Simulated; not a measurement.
# K4AuBr6PbS2O8, a composed functional: a self-consistent calculation at fixed positions

Program: an electronic-structure code (development build), plane waves with its own PAW datasets. The cell is a stack of two films. It was generated, and needn't be a real material.

## Input

Lengths are in Å, energies in eV and positions fractional. Keys for the starting density, mixing and convergence are left out.

```yaml
crystal:
  lattice:
    - [6.18261, 0.038466, -0.029939]
    - [3.050873, -6.764799, 0.040199]
    - [-0.053535, -0.093855, 11.169307]
  atoms:
    - { symbol: K, position: [0.128442, 0.439365, 0.426185] }
    - { symbol: K, position: [0.453113, 0.782464, 0.140835] }
    - { symbol: Au, position: [0.784782, 0.118025, 0.278905] }
    - { symbol: Br, position: [0.109225, 0.942907, 0.41157] }
    - { symbol: Br, position: [0.62727, 0.439395, 0.422812] }
    - { symbol: Br, position: [0.471781, 0.274731, 0.148342] }
    - { symbol: Br, position: [0.956239, 0.777843, 0.14172] }
    - { symbol: Br, position: [0.956, 0.265165, 0.144731] }
    - { symbol: Br, position: [0.615838, 0.94836, 0.42277] }
    - { symbol: K, position: [0.972571, 0.259489, 0.652925] }
    - { symbol: K, position: [0.395672, 0.412677, 0.803914] }
    - { symbol: Pb, position: [0.675053, 0.836488, 0.721074] }
    - { symbol: S, position: [0.115268, 0.978842, 0.870283] }
    - { symbol: S, position: [0.829493, 0.530271, 0.943535] }
    - { symbol: O, position: [0.213218, 0.774867, 0.848924] }
    - { symbol: O, position: [0.742013, 0.729159, 0.970581] }
    - { symbol: O, position: [0.524817, 0.164433, 0.624964] }
    - { symbol: O, position: [0.84896, 0.071151, 0.828918] }
    - { symbol: O, position: [0.285093, 0.072327, 0.82784] }
    - { symbol: O, position: [0.087392, 0.577773, 0.618262] }
    - { symbol: O, position: [0.521264, 0.595915, 0.619276] }
    - { symbol: O, position: [0.845949, 0.513904, 0.825682] }
kpoints:
  mp_grid: { grid: [3, 3, 2], shift: [0.5, 0.5, 0.5] }
magnetization:
  spin_polarized: false
scf:
  occupations: { method: fermi_dirac }
  lower_state_search: "off"
hamiltonian:
  pseudopotentials: { kind: paw }
  xc: { exchange: r2scan, correlation: pbe }
basis:
  ecutwfc: 500
```

## Result

- Free energy: -54357.6862 eV per cell, -2470.8039 eV per atom (its zero depends on the PAW datasets)
- Energy extrapolated to zero smearing: -54357.4639 eV per cell
- Valence electrons: 171
- k-points at the start of the run: 9
- Spin: not polarised

Electrons near each atom are the smooth valence density's integral over a sphere (radii in Å: K 1.40, Au 1.40, Br 1.40, Pb 1.40, S 1.32, O 0.95). The spheres may overlap, only waves up to 11 Å⁻¹ are summed, and the values aren't ionic charges.

| Atom | Electrons |
|---|---|
| K 1 | 7.89 |
| K 2 | 7.85 |
| Au 3 | 18.12 |
| Br 4 | 6.18 |
| Br 5 | 6.00 |
| Br 6 | 6.28 |
| Br 7 | 6.16 |
| Br 8 | 6.25 |
| Br 9 | 6.06 |
| K 10 | 7.88 |
| K 11 | 7.87 |
| Pb 12 | 11.71 |
| S 13 | 8.49 |
| S 14 | 8.84 |
| O 15 | 6.04 |
| O 16 | 6.06 |
| O 17 | 5.37 |
| O 18 | 5.80 |
| O 19 | 5.83 |
| O 20 | 5.38 |
| O 21 | 5.32 |
| O 22 | 6.18 |

Long-wave Fourier components of the smooth valence density, as its integral over the cell times exp(-iG·r), in electrons:

| h k l | d, Å | Re | Im |
|---|---|---|---|
| 0 0 1 | 11.168 | -1.60 | 14.1 |
| 0 1 0 | 6.783 | 9.21 | -3.10 |
| 0 1 1 | 5.840 | -9.35 | 1.28 |
| 0 1 -1 | 5.756 | 16.2 | 23.7 |
| 1 0 0 | 5.651 | 4.91 | 24.7 |
| 1 1 0 | 5.600 | 3.12 | 3.30 |
| 0 0 2 | 5.584 | -28.3 | 7.42 |
| 1 0 -1 | 5.074 | -6.21 | 3.95 |
| 1 0 1 | 5.011 | 13.1 | -2.24 |
| 1 1 -1 | 5.010 | -10.4 | 7.43 |
| 1 1 1 | 5.002 | 9.82 | -28.2 |
| 0 1 2 | 4.346 | -16.9 | 20.9 |
| 0 1 -2 | 4.277 | -20.5 | 2.95 |
| 1 0 -2 | 4.003 | 0.21 | -23.0 |

This state isn't known to be the ground state.
